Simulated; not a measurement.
# HfPtSn, r2SCAN: a self-consistent calculation at fixed positions

Program: an electronic-structure code (development build), plane waves with its own PAW datasets. The cell is a known structure type with other elements put in, then strained and with its atoms displaced. It was generated, and needn't be a real material.

## Input

Lengths are in Å, energies in eV and positions fractional. Keys for the starting density, mixing and convergence are left out.

```yaml
crystal:
  lattice:
    - [0.000125, 3.216396, 3.216014]
    - [3.21637, -2.6e-05, 3.216165]
    - [3.216192, 3.216369, 0.000151]
  atoms:
    - { symbol: Hf, position: [0.977276, 0.013767, 0.981165] }
    - { symbol: Pt, position: [0.512194, 0.496553, 0.505377] }
    - { symbol: Sn, position: [0.20928, 0.333752, 0.216353] }
kpoints:
  mp_grid: { grid: [5, 5, 5], shift: [0.0, 0.0, 0.0] }
magnetization:
  spin_polarized: false
scf:
  occupations: { method: fermi_dirac, width: 0.0765 }
  lower_state_search: "off"
hamiltonian:
  pseudopotentials: { kind: paw }
  xc: r2scan
basis:
  ecutwfc: 500
```

## Result

- Free energy: -34308.6060 eV per cell, -11436.2020 eV per atom (its zero depends on the PAW datasets)
- Energy extrapolated to zero smearing: -34308.5969 eV per cell
- Valence electrons: 58
- k-points at the start of the run: 63
- Spin: not polarised

Electrons near each atom are the smooth valence density's integral over a sphere (radii in Å: Hf 1.40, Pt 1.40, Sn 1.40). The spheres may overlap, only waves up to 11 Å⁻¹ are summed, and the values aren't ionic charges.

| Atom | Electrons |
|---|---|
| Hf 1 | 23.88 |
| Pt 2 | 17.02 |
| Sn 3 | 12.75 |

Long-wave Fourier components of the smooth valence density, as the integral over the cell of the density times exp(-iG·r), in electrons:

| h k l | d, Å | Re | Im |
|---|---|---|---|
| 0 1 0 | 3.714 | 1.73 | -10.2 |
| 1 1 1 | 3.714 | 6.97 | 14.1 |
| 1 0 0 | 3.714 | 8.89 | -5.48 |
| 0 0 1 | 3.714 | 8.51 | -6.62 |
| 1 0 1 | 3.216 | 21.2 | -0.56 |
| 0 1 1 | 3.216 | 21.4 | 3.16 |
| 1 1 0 | 3.216 | 21.2 | 2.73 |
| 1 -1 0 | 2.274 | 25.6 | 6.67 |
| 1 1 2 | 2.274 | 27.2 | 3.99 |
| 1 2 1 | 2.274 | 26.7 | -2.67 |
| 2 1 1 | 2.274 | 27.0 | 4.25 |
| 0 1 -1 | 2.274 | 25.9 | -6.48 |
| 1 0 -1 | 2.274 | 27.9 | 0.27 |
| 1 -1 1 | 1.940 | 9.22 | 2.14 |

This state isn't known to be the ground state.
